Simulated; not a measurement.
# As4Li4O12, PBE: a self-consistent calculation at fixed positions

Program: an electronic-structure code (development build), plane waves with its own PAW datasets. The cell is a slab in vacuum. It was generated, and needn't be a real material.

## Input

Lengths are in Å, energies in eV and positions fractional. Keys for the starting density, mixing and convergence are left out.

```yaml
crystal:
  lattice:
    - [5.040123, 0.0, 0.0]
    - [-2.657866, 4.940163, 0.0]
    - [0.0, 0.0, 21.57320781]
  atoms:
    - { symbol: As, position: [0.376796, 0.005371, 0.34259842] }
    - { symbol: As, position: [0.761888, 0.727025, 0.51522334] }
    - { symbol: As, position: [0.857705, 0.851979, 0.39789348] }
    - { symbol: As, position: [0.224517, 0.633877, 0.57678996] }
    - { symbol: Li, position: [0.522456, 0.227402, 0.47976017] }
    - { symbol: Li, position: [0.936958, 0.983544, 0.66497093] }
    - { symbol: Li, position: [0.150256, 0.475778, 0.430222] }
    - { symbol: Li, position: [0.537806, 0.215243, 0.61496001] }
    - { symbol: O, position: [0.586412, 0.789045, 0.33502907] }
    - { symbol: O, position: [0.009975, 0.520567, 0.50706991] }
    - { symbol: O, position: [0.597232, 0.625759, 0.45275924] }
    - { symbol: O, position: [0.997422, 0.3584, 0.62816424] }
    - { symbol: O, position: [0.071316, 0.682486, 0.38433087] }
    - { symbol: O, position: [0.46378, 0.480407, 0.55312117] }
    - { symbol: O, position: [0.622897, 0.094577, 0.40483376] }
    - { symbol: O, position: [0.046319, 0.852457, 0.5749287] }
    - { symbol: O, position: [0.040282, 0.012476, 0.47599647] }
    - { symbol: O, position: [0.457627, 0.805861, 0.64793742] }
    - { symbol: O, position: [0.121297, 0.148452, 0.3568366] }
    - { symbol: O, position: [0.570152, 0.989457, 0.53601369] }
kpoints:
  mp_grid: { grid: [4, 4, 1], shift: [0.5, 0.5, 0.0] }
magnetization:
  spin_polarized: false
scf:
  occupations: { method: fermi_dirac }
hamiltonian:
  pseudopotentials: { kind: paw }
  xc: pbe
basis:
  ecutwfc: 420
```

## Result

- Free energy: -27043.3849 eV per cell, -1352.1692 eV per atom (its zero depends on the PAW datasets)
- Energy extrapolated to zero smearing: -27043.2325 eV per cell
- Valence electrons: 144
- k-points at the start of the run: 8
- Spin: not polarised

Electrons near each atom are the smooth valence density's integral over a sphere (radii in Å: As 1.40, Li 1.40, O 0.95). The spheres may overlap, only waves up to 11 Å⁻¹ are summed, and the values aren't ionic charges.

| Atom | Electrons |
|---|---|
| As 1 | 15.16 |
| As 2 | 17.28 |
| As 3 | 16.13 |
| As 4 | 15.88 |
| Li 5 | 3.52 |
| Li 6 | 2.56 |
| Li 7 | 3.97 |
| Li 8 | 2.81 |
| O 9 | 5.66 |
| O 10 | 5.77 |
| O 11 | 6.14 |
| O 12 | 5.61 |
| O 13 | 5.79 |
| O 14 | 5.89 |
| O 15 | 5.75 |
| O 16 | 5.81 |
| O 17 | 5.78 |
| O 18 | 5.52 |
| O 19 | 5.75 |
| O 20 | 5.54 |

Long-wave Fourier components of the smooth valence density, as the integral over the cell of the density times exp(-iG·r), in electrons:

| h k l | d, Å | Re | Im |
|---|---|---|---|
| 0 0 1 | 21.573 | -115 | -14.6 |
| 0 0 2 | 10.787 | 50.7 | 14.2 |
| 0 0 3 | 7.191 | 6.63 | 1.98 |
| 0 0 4 | 5.393 | -26.5 | -20.4 |
| 0 1 0 | 4.940 | 15.3 | 38.1 |
| 0 1 1 | 4.816 | -4.63 | -52.5 |
| 0 1 -1 | 4.816 | -8.10 | -12.2 |
| 1 -1 0 | 4.540 | 2.99 | 3.27 |
| 0 1 2 | 4.492 | -12.8 | 45.8 |
| 0 1 -2 | 4.492 | -11.2 | -7.68 |
| 1 -1 1 | 4.442 | -16.0 | -9.65 |
| 1 -1 -1 | 4.442 | 4.67 | 6.35 |
| 1 0 0 | 4.439 | 2.36 | 0.98 |
| 1 0 1 | 4.348 | -1.17 | -0.86 |

This state isn't known to be the ground state.
